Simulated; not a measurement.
# Zn2Se2, ωPBEh: a self-consistent calculation at fixed positions

Program: an electronic-structure code (development build), plane waves with its own PAW datasets. The cell is strained, with displaced atoms. It was generated, and needn't be a real material.

## Input

Lengths are in Å, energies in eV and positions fractional. Keys for the starting density, mixing and convergence are left out.

```yaml
crystal:
  lattice:
    - [1.957536, 3.401773, 0.016368]
    - [-1.944879, 3.394466, -0.016467]
    - [0.053873, -9.4e-05, 6.430517]
  atoms:
    - { symbol: Zn, position: [0.349834, 0.267627, 0.999229] }
    - { symbol: Zn, position: [0.666061, 0.664678, 0.510555] }
    - { symbol: Se, position: [0.341164, 0.32819, 0.385136] }
    - { symbol: Se, position: [0.66119, 0.651427, 0.872848] }
kpoints:
  mp_grid: { grid: [3, 3, 2], shift: [0, 0, 0] }
magnetization:
  spin_polarized: false
scf:
  occupations: { method: gaussian, width: 0.1017 }
hamiltonian:
  pseudopotentials: { kind: paw }
  xc: wpbeh
basis:
  ecutwfc: 420
```

## Result

The hybrid ran on the mesh above. Its free energy and density were then corrected to a 5×5×3 mesh, by adding the change that a PBE run showed between the two meshes.

- Free energy: -17581.7304 eV per cell, -4395.4326 eV per atom (its zero depends on the PAW datasets)
- Valence electrons: 56
- k-points at the start of the run: 10
- Spin: not polarised

Electrons near each atom are the smooth valence density's integral over a sphere (radii in Å: Zn 1.40, Se 1.40). The spheres may overlap, only waves up to 11 Å⁻¹ are summed, and the values aren't ionic charges.

| Atom | Electrons |
|---|---|
| Zn 1 | 11.46 |
| Zn 2 | 11.52 |
| Se 3 | 15.24 |
| Se 4 | 15.33 |

Long-wave Fourier components of the smooth valence density, as its integral over the cell times exp(-iG·r), in electrons:

| h k l | d, Å | Re | Im |
|---|---|---|---|
| 0 0 1 | 6.430 | -0.77 | 1.58 |
| 1 1 0 | 3.398 | -21.2 | -2.38 |
| 1 0 0 | 3.389 | -22.4 | 0.58 |
| 0 1 0 | 3.378 | -17.9 | -1.97 |
| 0 0 2 | 3.215 | 18.5 | 21.7 |
| 1 0 1 | 3.017 | -13.5 | -1.28 |
| 0 1 -1 | 3.009 | 16.0 | -0.73 |
| 1 1 -1 | 3.004 | -15.1 | -1.37 |
| 1 1 1 | 3.004 | 12.9 | -0.99 |
| 1 0 -1 | 2.981 | 12.8 | -0.21 |
| 0 1 1 | 2.973 | -10.3 | -3.60 |
| 1 0 2 | 2.350 | -7.63 | -10.0 |
| 0 1 -2 | 2.346 | -6.30 | 6.73 |
| 1 1 -2 | 2.336 | -8.93 | 7.19 |

This state isn't known to be the ground state.
